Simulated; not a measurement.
# ScGe2, HSE06: a self-consistent calculation at fixed positions

Program: an electronic-structure code (development build), plane waves with its own PAW datasets. The cell is a known structure type with other elements put in, at an estimated volume. It was generated, and needn't be a real material.

## Input

Lengths are in Å, energies in eV and positions fractional. Keys for the starting density, mixing and convergence are left out.

```yaml
crystal:
  lattice:
    - [1.872067, 3.242514, 0.0]
    - [-1.872067, 3.242514, 0.0]
    - [0.0, 0.0, 4.18392]
  atoms:
    - { symbol: Sc, position: [0.0, 0.0, 0.0] }
    - { symbol: Ge, position: [0.3333, 0.3334, 0.5] }
    - { symbol: Ge, position: [0.6666, 0.6667, 0.5] }
kpoints:
  mp_grid: { grid: [3, 3, 3], shift: [0, 0, 0] }
magnetization:
  spin_polarized: false
scf:
  occupations: { method: gaussian, width: 0.2108 }
hamiltonian:
  pseudopotentials: { kind: paw }
  xc: hse06
basis:
  ecutwfc: 420
```

## Result

The hybrid ran on the mesh above. Its free energy and density were then corrected to a 6×6×4 mesh, by adding the change that a PBE run showed between the two meshes.

- Free energy: -10726.7364 eV per cell, -3575.5788 eV per atom (its zero depends on the PAW datasets)
- Valence electrons: 39
- k-points at the start of the run: 8
- Spin: not polarised

Electrons near each atom are the smooth valence density's integral over a sphere (radii in Å: Sc 1.40, Ge 1.40). The spheres may overlap, only waves up to 11 Å⁻¹ are summed, and the values aren't ionic charges.

| Atom | Electrons |
|---|---|
| Sc 1 | 9.56 |
| Ge 2 | 13.84 |
| Ge 3 | 13.84 |

Long-wave Fourier components of the smooth valence density, as its integral over the cell times exp(-iG·r), in electrons:

| h k l | d, Å | Re | Im |
|---|---|---|---|
| 0 0 1 | 4.184 | -14.7 | 0.00 |
| 0 1 0 | 3.243 | -3.45 | 0.00 |
| 1 0 0 | 3.243 | -3.45 | 0.00 |
| 1 1 0 | 3.243 | -3.45 | 0.00 |
| 0 1 1 | 2.563 | 14.2 | 0.00 |
| 0 1 -1 | 2.563 | 14.2 | 0.00 |
| 1 0 1 | 2.563 | 14.2 | 0.00 |
| 1 0 -1 | 2.563 | 14.2 | 0.00 |
| 1 1 1 | 2.563 | 14.2 | 0.00 |
| 1 1 -1 | 2.563 | 14.2 | 0.00 |
| 0 0 2 | 2.092 | 19.4 | 0.00 |
| 1 -1 0 | 1.872 | 17.5 | 0.01 |
| 1 2 0 | 1.872 | 17.5 | 0.00 |
| 2 1 0 | 1.872 | 17.5 | 0.00 |

This state isn't known to be the ground state.
